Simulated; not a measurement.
# Se4Ga2Cd, PBE: a self-consistent calculation at fixed positions

Program: an electronic-structure code (development build), plane waves with its own PAW datasets. The cell is strained, with displaced atoms. It was generated, and needn't be a real material.

## Input

Lengths are in Å, energies in eV and positions fractional. Keys for the starting density, mixing and convergence are left out.

```yaml
crystal:
  lattice:
    - [-0.001204, 5.661658, -0.002885]
    - [5.642651, -0.001204, -0.005495]
    - [2.825856, 2.832922, -5.273138]
  atoms:
    - { symbol: Se, position: [0.362817, 0.357891, 0.773481] }
    - { symbol: Se, position: [0.654772, 0.156042, 0.253154] }
    - { symbol: Se, position: [0.843792, 0.872776, 0.755884] }
    - { symbol: Se, position: [0.128547, 0.645256, 0.215185] }
    - { symbol: Ga, position: [0.737301, 0.226577, 0.557509] }
    - { symbol: Ga, position: [0.502973, 0.534457, 0.97624] }
    - { symbol: Cd, position: [0.009946, 0.977301, 0.958389] }
kpoints:
  mp_grid: { grid: [4, 4, 4], shift: [0.5, 0.0, 0.5] }
magnetization:
  spin_polarized: false
scf:
  occupations: { method: cold, width: 0.1287 }
  lower_state_search: "off"
hamiltonian:
  pseudopotentials: { kind: paw }
  xc: pbe
basis:
  ecutwfc: 420
```

## Result

- Free energy: -37697.0416 eV per cell, -5385.2917 eV per atom (its zero depends on the PAW datasets)
- Energy extrapolated to zero smearing: -37697.0416 eV per cell
- Valence electrons: 110
- k-points at the start of the run: 32
- Spin: not polarised

Electrons near each atom are the smooth valence density's integral over a sphere (radii in Å: Se 1.40, Ga 1.40, Cd 1.40). The spheres may overlap, only waves up to 11 Å⁻¹ are summed, and the values aren't ionic charges.

| Atom | Electrons |
|---|---|
| Se 1 | 15.25 |
| Se 2 | 15.09 |
| Se 3 | 15.74 |
| Se 4 | 15.32 |
| Ga 5 | 12.45 |
| Ga 6 | 12.42 |
| Cd 7 | 19.37 |

Long-wave Fourier components of the smooth valence density, as its integral over the cell times exp(-iG·r), in electrons:

| h k l | d, Å | Re | Im |
|---|---|---|---|
| 0 0 1 | 5.269 | 22.5 | 10.0 |
| 1 0 1 | 4.989 | 4.39 | -14.9 |
| 1 0 0 | 4.985 | 5.38 | 12.5 |
| 0 1 1 | 4.978 | 3.95 | 21.1 |
| 0 1 0 | 4.970 | 7.82 | -7.49 |
| 1 -1 0 | 3.998 | 14.8 | -0.03 |
| 1 1 1 | 3.996 | 13.8 | -1.00 |
| 1 1 2 | 3.187 | 27.9 | -39.6 |
| 1 -1 -1 | 3.186 | 33.5 | -48.1 |
| 1 -1 1 | 3.184 | 28.0 | 44.6 |
| 1 1 0 | 3.181 | 33.5 | 45.0 |
| 1 0 2 | 2.986 | 6.83 | 2.52 |
| 0 1 2 | 2.985 | 1.48 | 3.33 |
| 1 0 -1 | 2.983 | 8.30 | -11.4 |

This state isn't known to be the ground state.
